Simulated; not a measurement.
# Fe3Se4, r2SCAN +U: a self-consistent calculation at fixed positions

Program: an electronic-structure code (development build), plane waves with its own PAW datasets. The cell is a known structure type with other elements put in, then strained and with its atoms displaced. It was generated, and needn't be a real material.

## Input

Lengths are in Å, energies in eV and positions fractional. Keys for the starting density, mixing and convergence are left out.

```yaml
crystal:
  lattice:
    - [3.657083, 0.014688, 0.023609]
    - [-1.746058, 0.899995, 11.841545]
    - [-1.841262, -3.071419, 0.017989]
  atoms:
    - { symbol: Fe, position: [0.993653, 0.497101, 0.486733], spin: 4.0 }
    - { symbol: Fe, position: [0.847827, 0.243, 0.405547], spin: 4.0 }
    - { symbol: Fe, position: [0.157198, 0.745893, 0.591478], spin: 4.0 }
    - { symbol: Se, position: [0.575607, 0.880854, 0.296771] }
    - { symbol: Se, position: [0.437047, 0.132726, 0.717135] }
    - { symbol: Se, position: [0.272105, 0.380304, 0.102429] }
    - { symbol: Se, position: [0.726301, 0.618798, 0.849317] }
kpoints:
  mp_grid: { grid: [6, 2, 6], shift: [0.0, 0.5, 0.5] }
magnetization:
  spin_polarized: true
scf:
  occupations: { method: gaussian, width: 0.071 }
hamiltonian:
  pseudopotentials: { kind: paw }
  xc: r2scan
  hubbard:
    projectors: all-electron-ortho-atomic
    sites: [{ species: Fe, l: d, u_eff: 4.87 }]
    double_counting: amf
basis:
  ecutwfc: 500
```

## Result

- Free energy: -35379.9672 eV per cell, -5054.2810 eV per atom (its zero depends on the PAW datasets)
- Energy extrapolated to zero smearing: -35379.9652 eV per cell
- Valence electrons: 112
- k-points at the start of the run: 36
- Spin: collinear
- Total spin moment of the cell: about 2.0 μB

Electrons near each atom are the smooth valence density's integral over a sphere (radii in Å: Fe 1.40, Se 1.40). The spheres may overlap, only waves up to 11 Å⁻¹ are summed, and the values aren't ionic charges. The spin moments are the program's own, from other spheres that don't overlap.

| Atom | Electrons | Spin moment, μB |
|---|---|---|
| Fe 1 | 15.50 | 0.00 |
| Fe 2 | 15.39 | 0.33 |
| Fe 3 | 15.22 | 0.26 |
| Se 4 | 14.89 | 0.46 |
| Se 5 | 15.07 | 0.30 |
| Se 6 | 15.35 | 0.06 |
| Se 7 | 15.37 | 0.03 |

Long-wave Fourier components of the smooth valence density, as its integral over the cell times exp(-iG·r), in electrons:

| h k l | d, Å | Re | Im |
|---|---|---|---|
| 0 1 0 | 11.861 | -16.2 | -1.27 |
| 0 2 0 | 5.930 | -12.5 | -1.44 |
| 0 3 0 | 3.954 | -15.7 | 1.67 |
| 1 0 -1 | 3.140 | -23.7 | -0.95 |
| 1 -1 0 | 3.111 | -20.5 | 0.71 |
| 1 -1 -1 | 3.103 | 3.75 | -2.40 |
| 1 0 0 | 3.092 | 1.16 | 1.05 |
| 0 0 1 | 3.057 | -20.6 | 1.47 |
| 0 1 -1 | 3.009 | 4.16 | -0.32 |
| 1 1 -1 | 2.972 | -6.26 | 2.24 |
| 0 4 0 | 2.965 | -9.19 | 7.40 |
| 1 -2 0 | 2.932 | -13.9 | 1.54 |
| 0 1 1 | 2.914 | -11.5 | -3.63 |
| 1 1 0 | 2.887 | -24.5 | 1.25 |

This state isn't known to be the ground state.
